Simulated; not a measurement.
# B6Tl4Sn2, r2SCAN: a self-consistent calculation at fixed positions

Program: an electronic-structure code (development build), plane waves with its own PAW datasets. The cell is a known structure type with other elements put in, at an estimated volume. It was generated, and needn't be a real material.

## Input

Lengths are in Å, energies in eV and positions fractional. Keys for the starting density, mixing and convergence are left out.

```yaml
crystal:
  lattice:
    - [0.0, 3.445291, 0.0]
    - [10.350689, -1.722645, 0.0]
    - [0.467308, 0.0, -6.616368]
  atoms:
    - { symbol: B, position: [0.087, 0.174, 0.9884] }
    - { symbol: B, position: [0.913, 0.826, 0.0116] }
    - { symbol: Tl, position: [0.5059, 0.0118, 0.7475] }
    - { symbol: Tl, position: [0.4941, 0.9882, 0.2525] }
    - { symbol: Tl, position: [0.3364, 0.6728, 0.7875] }
    - { symbol: Tl, position: [0.6636, 0.3272, 0.2125] }
    - { symbol: Sn, position: [0.1491, 0.2982, 0.7188] }
    - { symbol: Sn, position: [0.8509, 0.7018, 0.2812] }
    - { symbol: B, position: [0.0894, 0.1788, 0.472] }
    - { symbol: B, position: [0.9106, 0.8212, 0.528] }
    - { symbol: B, position: [0.7141, 0.4282, 0.712] }
    - { symbol: B, position: [0.2859, 0.5718, 0.288] }
kpoints:
  mp_grid: { grid: [5, 2, 3], shift: [0.5, 0.5, 0.0] }
magnetization:
  spin_polarized: false
scf:
  occupations: { method: gaussian, width: 0.0284 }
  lower_state_search: "off"
hamiltonian:
  pseudopotentials: { kind: paw }
  xc: r2scan
basis:
  ecutwfc: 500
```

## Result

- Free energy: -58830.3770 eV per cell, -4902.5314 eV per atom (its zero depends on the PAW datasets)
- Energy extrapolated to zero smearing: -58830.3756 eV per cell
- Valence electrons: 98
- k-points at the start of the run: 15
- Spin: not polarised

Electrons near each atom are the smooth valence density's integral over a sphere (radii in Å: B 1.15, Tl 1.40, Sn 1.40). The spheres may overlap, only waves up to 11 Å⁻¹ are summed, and the values aren't ionic charges.

| Atom | Electrons |
|---|---|
| B 1 | 2.36 |
| B 2 | 2.36 |
| Tl 3 | 11.23 |
| Tl 4 | 11.23 |
| Tl 5 | 11.20 |
| Tl 6 | 11.20 |
| Sn 7 | 12.81 |
| Sn 8 | 12.81 |
| B 9 | 2.36 |
| B 10 | 2.36 |
| B 11 | 2.46 |
| B 12 | 2.46 |

Long-wave Fourier components of the smooth valence density, as its integral over the cell times exp(-iG·r), in electrons:

| h k l | d, Å | Re | Im |
|---|---|---|---|
| 0 1 0 | 10.325 | 5.00 | 0.00 |
| 0 0 1 | 6.616 | -1.04 | 0.00 |
| 0 1 1 | 5.758 | 6.70 | 0.00 |
| 0 1 -1 | 5.401 | -6.82 | 0.00 |
| 0 2 0 | 5.162 | -12.5 | 0.00 |
| 0 2 1 | 4.217 | 2.68 | 0.00 |
| 0 2 -1 | 3.938 | -2.14 | 0.00 |
| 0 3 0 | 3.442 | 38.4 | 0.00 |
| 1 0 0 | 3.398 | -8.36 | 0.00 |
| 1 -1 0 | 3.398 | -8.37 | 0.00 |
| 0 0 2 | 3.308 | -42.2 | 0.00 |
| 0 1 2 | 3.217 | -10.6 | 0.00 |
| 0 3 1 | 3.145 | -2.17 | 0.00 |
| 0 1 -2 | 3.088 | 12.2 | 0.00 |

This state isn't known to be the ground state.
